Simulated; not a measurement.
# Sb3Zr2Cu, PBEsol: a self-consistent calculation at fixed positions

Program: an electronic-structure code (development build), plane waves with its own PAW datasets. The cell is a known structure type with other elements put in, at an estimated volume. It was generated, and needn't be a real material.

## Input

Lengths are in Å, energies in eV and positions fractional. Keys for the starting density, mixing and convergence are left out.

```yaml
crystal:
  lattice:
    - [3.91653, 0.0, 0.0]
    - [0.0, 3.91653, 0.0]
    - [0.0, 0.0, 8.628484]
  atoms:
    - { symbol: Sb, position: [0.0, 0.5, 0.3835] }
    - { symbol: Sb, position: [0.5, 0.0, 0.6165] }
    - { symbol: Zr, position: [0.0, 0.5, 0.7315] }
    - { symbol: Zr, position: [0.5, 0.0, 0.2685] }
    - { symbol: Sb, position: [0.5, 0.5, 0.0] }
    - { symbol: Cu, position: [0.0, 0.0, 0.0] }
kpoints:
  mp_grid: { grid: [5, 5, 2], shift: [0.5, 0.5, 0.0] }
magnetization:
  spin_polarized: false
scf:
  occupations: { method: methfessel_paxton, width: 0.2394 }
  lower_state_search: "off"
hamiltonian:
  pseudopotentials: { kind: paw }
  xc: pbesol
basis:
  ecutwfc: 420
```

## Result

- Free energy: -34073.2935 eV per cell, -5678.8823 eV per atom (its zero depends on the PAW datasets)
- Energy extrapolated to zero smearing: -34073.2920 eV per cell
- Valence electrons: 88
- k-points at the start of the run: 12
- Spin: not polarised

Electrons near each atom are the smooth valence density's integral over a sphere (radii in Å: Sb 1.40, Zr 1.40, Cu 1.40). The spheres may overlap, only waves up to 11 Å⁻¹ are summed, and the values aren't ionic charges.

| Atom | Electrons |
|---|---|
| Sb 1 | 13.27 |
| Sb 2 | 13.27 |
| Zr 3 | 10.04 |
| Zr 4 | 10.04 |
| Sb 5 | 13.20 |
| Cu 6 | 18.47 |

Long-wave Fourier components of the smooth valence density, as its integral over the cell times exp(-iG·r), in electrons:

| h k l | d, Å | Re | Im |
|---|---|---|---|
| 0 0 1 | 8.629 | 9.00 | 0.00 |
| 0 0 2 | 4.314 | 14.2 | 0.00 |
| 0 1 0 | 3.917 | 5.33 | 0.00 |
| 1 0 0 | 3.917 | 5.33 | 0.00 |
| 0 1 1 | 3.566 | 5.49 | -0.43 |
| 0 1 -1 | 3.566 | 5.49 | 0.43 |
| 1 0 1 | 3.566 | 5.49 | 0.43 |
| 1 0 -1 | 3.566 | 5.49 | -0.43 |
| 0 1 2 | 2.900 | 5.72 | -14.5 |
| 0 1 -2 | 2.900 | 5.72 | 14.5 |
| 1 0 2 | 2.900 | 5.72 | 14.5 |
| 1 0 -2 | 2.900 | 5.72 | -14.5 |
| 0 0 3 | 2.876 | 36.7 | 0.00 |
| 1 1 0 | 2.769 | -4.87 | 0.00 |

This state isn't known to be the ground state.
